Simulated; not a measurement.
# Na5F10H5, PBE: a self-consistent calculation at fixed positions

Program: an electronic-structure code (development build), plane waves with its own PAW datasets. The cell is a slab in vacuum. It was generated, and needn't be a real material.

## Input

Lengths are in Å, energies in eV and positions fractional. Keys for the starting density, mixing and convergence are left out.

```yaml
crystal:
  lattice:
    - [3.569395, 0.0, 0.0]
    - [1.779005, -3.095093, 0.0]
    - [0.0, 0.0, 33.006434]
  atoms:
    - { symbol: Na, position: [0.802229, 0.790291, 0.090853] }
    - { symbol: Na, position: [0.420484, 0.475219, 0.237879] }
    - { symbol: Na, position: [0.090459, 0.146744, 0.381338] }
    - { symbol: Na, position: [0.834438, 0.739068, 0.525081] }
    - { symbol: Na, position: [0.47464, 0.469797, 0.674071] }
    - { symbol: F, position: [0.116773, 0.131946, 0.127962] }
    - { symbol: F, position: [0.803678, 0.783424, 0.27494] }
    - { symbol: F, position: [0.471726, 0.387878, 0.417762] }
    - { symbol: F, position: [0.139429, 0.106816, 0.565606] }
    - { symbol: F, position: [0.80589, 0.758217, 0.712612] }
    - { symbol: F, position: [0.454302, 0.430007, 0.057975] }
    - { symbol: F, position: [0.141466, 0.105859, 0.197354] }
    - { symbol: F, position: [0.811005, 0.784333, 0.346857] }
    - { symbol: F, position: [0.441136, 0.448241, 0.494093] }
    - { symbol: F, position: [0.121848, 0.095454, 0.640064] }
    - { symbol: H, position: [0.445124, 0.458479, 0.012758] }
    - { symbol: H, position: [0.125433, 0.1427, 0.165229] }
    - { symbol: H, position: [0.773276, 0.81187, 0.30933] }
    - { symbol: H, position: [0.458527, 0.455931, 0.455377] }
    - { symbol: H, position: [0.165443, 0.111766, 0.605824] }
kpoints:
  mp_grid: { grid: [6, 6, 1], shift: [0.0, 0.0, 0.0] }
magnetization:
  spin_polarized: false
scf:
  occupations: { method: fermi_dirac }
  lower_state_search: "off"
hamiltonian:
  pseudopotentials: { kind: paw }
  xc: pbe
basis:
  ecutwfc: 420
```

## Result

- Free energy: -15606.3749 eV per cell, -780.3187 eV per atom (its zero depends on the PAW datasets)
- Energy extrapolated to zero smearing: -15606.2858 eV per cell
- Valence electrons: 120
- k-points at the start of the run: 20
- Spin: not polarised

Electrons near each atom are the smooth valence density's integral over a sphere (radii in Å: Na 1.40, F 0.96, H 0.66). The spheres may overlap, only waves up to 11 Å⁻¹ are summed, and the values aren't ionic charges.

| Atom | Electrons |
|---|---|
| Na 1 | 8.33 |
| Na 2 | 8.26 |
| Na 3 | 8.35 |
| Na 4 | 8.35 |
| Na 5 | 8.32 |
| F 6 | 6.74 |
| F 7 | 6.76 |
| F 8 | 6.71 |
| F 9 | 6.69 |
| F 10 | 6.51 |
| F 11 | 6.61 |
| F 12 | 6.80 |
| F 13 | 6.73 |
| F 14 | 6.71 |
| F 15 | 6.75 |
| H 16 | 0.40 |
| H 17 | 0.93 |
| H 18 | 0.79 |
| H 19 | 0.63 |
| H 20 | 0.72 |

Long-wave Fourier components of the smooth valence density, as its integral over the cell times exp(-iG·r), in electrons:

| h k l | d, Å | Re | Im |
|---|---|---|---|
| 0 0 1 | 33.006 | -28.9 | -27.4 |
| 0 0 2 | 16.503 | -2.15 | -27.1 |
| 0 0 3 | 11.002 | 6.81 | -9.66 |
| 0 0 4 | 8.252 | -5.16 | 0.47 |
| 0 0 5 | 6.601 | -14.9 | -7.15 |
| 0 0 6 | 5.501 | -4.54 | -22.1 |
| 0 0 7 | 4.715 | -15.3 | 29.4 |
| 0 0 8 | 4.126 | 4.70 | -2.47 |
| 0 0 9 | 3.667 | -1.61 | 2.17 |
| 0 0 10 | 3.301 | 1.37 | 2.02 |
| 0 1 0 | 3.095 | -2.78 | -0.45 |
| 1 0 0 | 3.095 | 3.59 | -1.47 |
| 1 1 0 | 3.090 | -0.30 | 3.77 |
| 0 1 1 | 3.082 | 0.22 | -0.52 |

This state isn't known to be the ground state.
